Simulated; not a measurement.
# Pb2O7N2F2, a composed functional: a self-consistent calculation at fixed positions

Program: an electronic-structure code (development build), plane waves with its own PAW datasets. The cell matches entry 7120415 of the Crystallography Open Database, at 1.046 times its volume per atom.

## Input

Lengths are in Å, energies in eV and positions fractional. Keys for the starting density, mixing and convergence are left out.

```yaml
crystal:
  lattice:
    - [-5.245568, 0.0, 0.0]
    - [0.0, 0.0, 4.979352]
    - [0.0, 7.637862, 2.489676]
  atoms:
    - { symbol: Pb, position: [0.0, 0.11948, 0.75804] }
    - { symbol: Pb, position: [0.0, 0.87752, 0.24196] }
    - { symbol: O, position: [0.5, 0.2883, 0.7654] }
    - { symbol: O, position: [0.5, 0.0537, 0.2346] }
    - { symbol: O, position: [0.2881, 0.6774, 0.6252] }
    - { symbol: O, position: [0.7119, 0.3026, 0.3748] }
    - { symbol: O, position: [0.7119, 0.6774, 0.6252] }
    - { symbol: O, position: [0.2881, 0.3026, 0.3748] }
    - { symbol: "N", position: [0.5, 0.5503, 0.6754] }
    - { symbol: "N", position: [0.5, 0.2257, 0.3246] }
    - { symbol: F, position: [0.746, 0.768, 0.0] }
    - { symbol: F, position: [0.254, 0.768, 0.0] }
    - { symbol: O, position: [0.0, 0.282, 0.0] }
kpoints:
  mp_grid: { grid: [4, 4, 3], shift: [0.0, 0.0, 0.0] }
magnetization:
  spin_polarized: false
scf:
  occupations: { method: tetrahedron }
  lower_state_search: "off"
hamiltonian:
  pseudopotentials: { kind: paw }
  xc:
    exchange: { pbe: { weight: 1.0, kappa: 1.081, mu: 0.118 } }
    correlation: { pbe: { weight: 1.0, beta: 0.0777 } }
basis:
  ecutwfc: 420
```

## Result

- Free energy: -29694.9766 eV per cell, -2284.2290 eV per atom (its zero depends on the PAW datasets)
- Valence electrons: 94
- k-points at the start of the run: 21
- Spin: not polarised

Electrons near each atom are the smooth valence density's integral over a sphere (radii in Å: Pb 1.40, O 0.95, N 1.02, F 0.96). The spheres may overlap, only waves up to 11 Å⁻¹ are summed, and the values aren't ionic charges.

| Atom | Electrons |
|---|---|
| Pb 1 | 11.73 |
| Pb 2 | 11.73 |
| O 3 | 5.85 |
| O 4 | 5.85 |
| O 5 | 5.86 |
| O 6 | 5.86 |
| O 7 | 5.86 |
| O 8 | 5.86 |
| N 9 | 6.45 |
| N 10 | 6.45 |
| F 11 | 6.53 |
| F 12 | 6.53 |
| O 13 | 5.31 |

Long-wave Fourier components of the smooth valence density, as its integral over the cell times exp(-iG·r), in electrons:

| h k l | d, Å | Re | Im |
|---|---|---|---|
| 0 0 1 | 7.638 | 1.52 | 0.00 |
| 1 0 0 | 5.246 | 2.72 | 0.00 |
| 0 1 0 | 4.734 | 7.84 | -2.40 |
| 0 1 1 | 4.734 | 7.84 | -2.40 |
| 1 0 1 | 4.324 | 11.6 | 0.00 |
| 1 0 -1 | 4.324 | 11.6 | 0.00 |
| 0 0 2 | 3.819 | -14.7 | 0.00 |
| 0 1 2 | 3.560 | 9.09 | 17.3 |
| 0 1 -1 | 3.560 | 9.09 | 17.3 |
| 1 1 0 | 3.514 | 12.3 | 3.67 |
| 1 1 1 | 3.514 | 12.3 | 3.67 |
| 1 -1 0 | 3.514 | 12.3 | -3.67 |
| 1 -1 -1 | 3.514 | 12.3 | -3.67 |
| 1 0 2 | 3.087 | 1.08 | 0.00 |

This state isn't known to be the ground state.
